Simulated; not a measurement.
# O3SrZr, PBE: a self-consistent calculation at fixed positions

Program: an electronic-structure code (development build), plane waves with its own PAW datasets. The cell is a known structure type with other elements put in, at an estimated volume. It was generated, and needn't be a real material.

## Input

Lengths are in Å, energies in eV and positions fractional. Keys for the starting density, mixing and convergence are left out.

```yaml
crystal:
  lattice:
    - [4.011195, 0.0, 0.0]
    - [0.0, 4.011195, 0.0]
    - [0.0, 0.0, 4.011195]
  atoms:
    - { symbol: O, position: [0.5, 0.0, 0.0] }
    - { symbol: O, position: [0.0, 0.5, 0.0] }
    - { symbol: O, position: [0.0, 0.0, 0.5] }
    - { symbol: Sr, position: [0.5, 0.5, 0.5] }
    - { symbol: Zr, position: [0.0, 0.0, 0.0] }
kpoints:
  mp_grid: { grid: [5, 5, 5], shift: [0.0, 0.0, 0.0] }
magnetization:
  spin_polarized: false
scf:
  occupations: { method: fermi_dirac }
  lower_state_search: "off"
hamiltonian:
  pseudopotentials: { kind: paw }
  xc: pbe
basis:
  ecutwfc: 420
```

## Result

- Free energy: -9438.6311 eV per cell, -1887.7262 eV per atom (its zero depends on the PAW datasets)
- Energy extrapolated to zero smearing: -9438.6311 eV per cell
- Valence electrons: 40
- k-points at the start of the run: 10
- Spin: not polarised

Electrons near each atom are the smooth valence density's integral over a sphere (radii in Å: O 0.95, Sr 1.40, Zr 1.40). The spheres may overlap, only waves up to 11 Å⁻¹ are summed, and the values aren't ionic charges.

| Atom | Electrons |
|---|---|
| O 1 | 5.81 |
| O 2 | 5.81 |
| O 3 | 5.81 |
| Sr 4 | 8.03 |
| Zr 5 | 11.05 |

Long-wave Fourier components of the smooth valence density, as its integral over the cell times exp(-iG·r), in electrons:

| h k l | d, Å | Re | Im |
|---|---|---|---|
| 0 0 1 | 4.011 | 6.81 | 0.00 |
| 0 1 0 | 4.011 | 6.81 | 0.00 |
| 1 0 0 | 4.011 | 6.81 | 0.00 |
| 0 1 1 | 2.836 | 5.47 | 0.00 |
| 0 1 -1 | 2.836 | 5.47 | 0.00 |
| 1 0 1 | 2.836 | 5.47 | 0.00 |
| 1 0 -1 | 2.836 | 5.47 | 0.00 |
| 1 1 0 | 2.836 | 5.47 | 0.00 |
| 1 -1 0 | 2.836 | 5.47 | 0.00 |
| 1 1 1 | 2.316 | -10.0 | 0.00 |
| 1 1 -1 | 2.316 | -10.0 | 0.00 |
| 1 -1 1 | 2.316 | -10.0 | 0.00 |
| 1 -1 -1 | 2.316 | -10.0 | 0.00 |
| 0 0 2 | 2.006 | 14.8 | 0.00 |

This state isn't known to be the ground state.
